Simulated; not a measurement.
# NiO2H2, PBE +U with spin-orbit coupling: a self-consistent calculation at fixed positions

Program: an electronic-structure code (development build), plane waves with its own PAW datasets. The cell is strained, with displaced atoms. It was generated, and needn't be a real material.

## Input

Lengths are in Å, energies in eV and positions fractional. Keys for the starting density, mixing and convergence are left out.

```yaml
crystal:
  lattice:
    - [3.136699, -0.031365, 4.8e-05]
    - [-1.595512, 2.648404, -0.018483]
    - [7.0e-05, -0.031399, 4.483347]
  atoms:
    - { symbol: Ni, position: [0.003151, 0.015808, 0.000351], spin: 2, spin_axis: [0.99995, -0.01, 2.0e-05] }
    - { symbol: O, position: [0.346429, 0.684903, 0.207195] }
    - { symbol: O, position: [0.671277, 0.343022, 0.791217] }
    - { symbol: H, position: [0.317181, 0.677145, 0.444988] }
    - { symbol: H, position: [0.672414, 0.341679, 0.548408] }
kpoints:
  mp_grid: { grid: [7, 7, 4], shift: [0.5, 0.5, 0.5] }
magnetization:
  noncollinear: true
  spin_orbit: true
scf:
  occupations: { method: fermi_dirac }
hamiltonian:
  pseudopotentials: { kind: paw_fr }
  xc: pbe
  hubbard:
    projectors: all-electron-ortho-atomic
    sites: [{ species: Ni, l: d, u_eff: 3.92 }]
basis:
  ecutwfc: 420
```

## Result

- Free energy: -7004.5425 eV per cell, -1400.9085 eV per atom (its zero depends on the PAW datasets)
- Energy extrapolated to zero smearing: -7004.5425 eV per cell
- Valence electrons: 32
- k-points at the start of the run: 196
- Spin: spinor wavefunctions
- Total spin moment of the cell: about (2.0, 0.0, 0.0) μB

Electrons near each atom are the smooth valence density's integral over a sphere (radii in Å: Ni 1.38, O 0.95, H 0.66). The spheres may overlap, only waves up to 11 Å⁻¹ are summed, and the values aren't ionic charges. The spin moments are the program's own, under a smooth weight round each atom that overlaps its neighbours', so an atom can show some of a neighbour's spin and they needn't add up to the total.

| Atom | Electrons | Spin moment (x, y, z), μB |
|---|---|---|
| Ni 1 | 18.02 | 1.66, -0.02, 0.00 |
| O 2 | 5.82 | 0.29, 0.00, 0.00 |
| O 3 | 5.81 | 0.28, 0.00, 0.00 |
| H 4 | 0.84 | 0.09, 0.00, 0.00 |
| H 5 | 0.80 | 0.09, 0.00, 0.00 |

Eigenvalues of the Hubbard occupation matrices (spin and orbital together):

- Ni 1 3d: 0.16 0.18 0.99 0.99 0.99 0.99 0.99 0.99 1.00 1.00

Long-wave Fourier components of the smooth valence density, as its integral over the cell times exp(-iG·r), in electrons:

| h k l | d, Å | Re | Im |
|---|---|---|---|
| 0 0 1 | 4.483 | 17.0 | -0.04 |
| 1 -1 0 | 2.719 | 8.12 | 0.84 |
| 1 0 0 | 2.671 | 8.03 | -0.03 |
| 0 1 0 | 2.632 | 8.27 | -0.88 |
| 1 -1 1 | 2.332 | 17.5 | 1.17 |
| 1 -1 -1 | 2.317 | 4.85 | 0.78 |
| 1 0 -1 | 2.302 | 17.1 | -0.50 |
| 1 0 1 | 2.287 | 4.85 | 0.09 |
| 0 1 -1 | 2.284 | 4.75 | -0.50 |
| 0 1 1 | 2.256 | 17.1 | -1.61 |
| 0 0 2 | 2.241 | 5.83 | -0.09 |
| 1 -1 2 | 1.736 | 12.9 | 0.80 |
| 1 -1 -2 | 1.724 | 9.21 | 0.77 |
| 1 0 -2 | 1.723 | 12.9 | -0.41 |

This state isn't known to be the ground state.
